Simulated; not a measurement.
# Ni2As2, HSE06: a self-consistent calculation at fixed positions

Program: an electronic-structure code (development build), plane waves with its own PAW datasets. The cell is strained, with displaced atoms. It was generated, and needn't be a real material.

## Input

Lengths are in Å, energies in eV and positions fractional. Keys for the starting density, mixing and convergence are left out.

```yaml
crystal:
  lattice:
    - [1.861218, 3.230738, -0.019935]
    - [-1.816943, 3.205177, -0.020503]
    - [0.000791, -0.032517, 5.05601]
  atoms:
    - { symbol: Ni, position: [0.008791, 0.984335, 0.97582] }
    - { symbol: Ni, position: [0.039123, 0.947659, 0.52097] }
    - { symbol: As, position: [0.285121, 0.319465, 0.272331] }
    - { symbol: As, position: [0.759938, 0.636078, 0.725658] }
kpoints:
  mp_grid: { grid: [4, 4, 2], shift: [0, 0, 0] }
magnetization:
  spin_polarized: false
scf:
  occupations: { method: fermi_dirac, width: 0.0273 }
hamiltonian:
  pseudopotentials: { kind: paw }
  xc: hse06
basis:
  ecutwfc: 420
```

## Result

The hybrid ran on the mesh above. Its free energy and density were then corrected to a 6×6×4 mesh, by adding the change that a PBE run showed between the two meshes.

- Free energy: -21390.3850 eV per cell, -5347.5963 eV per atom (its zero depends on the PAW datasets)
- Valence electrons: 66
- k-points at the start of the run: 20
- Spin: not polarised

Electrons near each atom are the smooth valence density's integral over a sphere (radii in Å: Ni 1.38, As 1.40). The spheres may overlap, only waves up to 11 Å⁻¹ are summed, and the values aren't ionic charges.

| Atom | Electrons |
|---|---|
| Ni 1 | 17.88 |
| Ni 2 | 18.25 |
| As 3 | 14.08 |
| As 4 | 14.34 |

Long-wave Fourier components of the smooth valence density, as the integral over the cell of the density times exp(-iG·r), in electrons:

| h k l | d, Å | Re | Im |
|---|---|---|---|
| 0 0 1 | 5.056 | -3.76 | 4.56 |
| 1 1 0 | 3.217 | 11.6 | 1.83 |
| 1 0 0 | 3.212 | 26.1 | -3.97 |
| 0 1 0 | 3.174 | 16.1 | 4.35 |
| 1 1 -1 | 2.730 | -8.88 | -4.15 |
| 1 0 -1 | 2.719 | 18.2 | -3.96 |
| 1 0 1 | 2.704 | -17.1 | 8.52 |
| 1 1 1 | 2.699 | 13.1 | 3.21 |
| 0 1 -1 | 2.696 | 18.1 | -4.24 |
| 0 1 1 | 2.680 | -13.9 | -1.35 |
| 0 0 2 | 2.528 | 6.98 | 0.28 |
| 1 1 -2 | 2.000 | 33.3 | 0.67 |
| 1 0 -2 | 1.992 | 17.3 | -3.06 |
| 0 1 -2 | 1.984 | 22.8 | 4.18 |

This state isn't known to be the ground state. Spin polarisation was switched off, and a magnetic state may lie much lower.
